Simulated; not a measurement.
# Se8Mo5Tl, r2SCAN: a self-consistent calculation at fixed positions

Program: an electronic-structure code (development build), plane waves with its own PAW datasets. The cell is a known structure type with other elements put in, at an estimated volume. It was generated, and needn't be a real material.

## Input

Lengths are in Å, energies in eV and positions fractional. Keys for the starting density, mixing and convergence are left out.

```yaml
crystal:
  lattice:
    - [0.0, 3.611402, 0.0]
    - [9.394247, -1.805701, 0.0]
    - [2.27991, 0.0, -8.690505]
  atoms:
    - { symbol: Se, position: [0.9262, 0.8524, 0.6613] }
    - { symbol: Se, position: [0.0738, 0.1476, 0.3387] }
    - { symbol: Mo, position: [0.7954, 0.5908, 0.8336] }
    - { symbol: Mo, position: [0.2046, 0.4092, 0.1664] }
    - { symbol: Se, position: [0.6681, 0.3362, 0.007] }
    - { symbol: Se, position: [0.3319, 0.6638, 0.993] }
    - { symbol: Mo, position: [0.1571, 0.3142, 0.5181] }
    - { symbol: Mo, position: [0.8429, 0.6858, 0.4819] }
    - { symbol: Se, position: [0.585, 0.17, 0.6789] }
    - { symbol: Se, position: [0.415, 0.83, 0.3211] }
    - { symbol: Se, position: [0.2604, 0.5208, 0.6575] }
    - { symbol: Se, position: [0.7396, 0.4792, 0.3425] }
    - { symbol: Mo, position: [0.5, 0.0, 0.5] }
    - { symbol: Tl, position: [0.0, 0.0, 0.0] }
kpoints:
  mp_grid: { grid: [5, 2, 2], shift: [0.5, 0.5, 0.0] }
magnetization:
  spin_polarized: false
scf:
  occupations: { method: fermi_dirac }
  lower_state_search: "off"
hamiltonian:
  pseudopotentials: { kind: paw }
  xc: r2scan
basis:
  ecutwfc: 500
```

## Result

- Free energy: -80125.7378 eV per cell, -5723.2670 eV per atom (its zero depends on the PAW datasets)
- Energy extrapolated to zero smearing: -80125.5373 eV per cell
- Valence electrons: 211
- k-points at the start of the run: 10
- Spin: not polarised

Electrons near each atom are the smooth valence density's integral over a sphere (radii in Å: Se 1.40, Mo 1.40, Tl 1.40). The spheres may overlap, only waves up to 11 Å⁻¹ are summed, and the values aren't ionic charges.

| Atom | Electrons |
|---|---|
| Se 1 | 15.36 |
| Se 2 | 15.36 |
| Mo 3 | 12.76 |
| Mo 4 | 12.76 |
| Se 5 | 15.23 |
| Se 6 | 15.23 |
| Mo 7 | 12.75 |
| Mo 8 | 12.75 |
| Se 9 | 15.26 |
| Se 10 | 15.26 |
| Se 11 | 15.34 |
| Se 12 | 15.34 |
| Mo 13 | 12.80 |
| Tl 14 | 11.10 |

Long-wave Fourier components of the smooth valence density, as the integral over the cell of the density times exp(-iG·r), in electrons:

| h k l | d, Å | Re | Im |
|---|---|---|---|
| 0 1 0 | 9.087 | -20.1 | 0.00 |
| 0 0 1 | 8.691 | -29.2 | 0.00 |
| 0 1 1 | 7.269 | -26.7 | 0.00 |
| 0 1 -1 | 5.610 | -6.52 | 0.00 |
| 0 2 0 | 4.543 | 5.59 | 0.00 |
| 0 2 1 | 4.525 | 21.5 | 0.00 |
| 0 1 2 | 4.376 | -9.53 | 0.00 |
| 0 0 2 | 4.345 | 17.0 | 0.00 |
| 0 2 -1 | 3.663 | -17.4 | 0.00 |
| 0 2 2 | 3.635 | 10.2 | 0.00 |
| 0 1 -2 | 3.582 | 11.5 | 0.00 |
| 1 0 0 | 3.542 | 1.36 | 0.00 |
| 1 -1 0 | 3.542 | 1.36 | 0.00 |
| 1 0 1 | 3.338 | -15.5 | 0.00 |

This state isn't known to be the ground state.
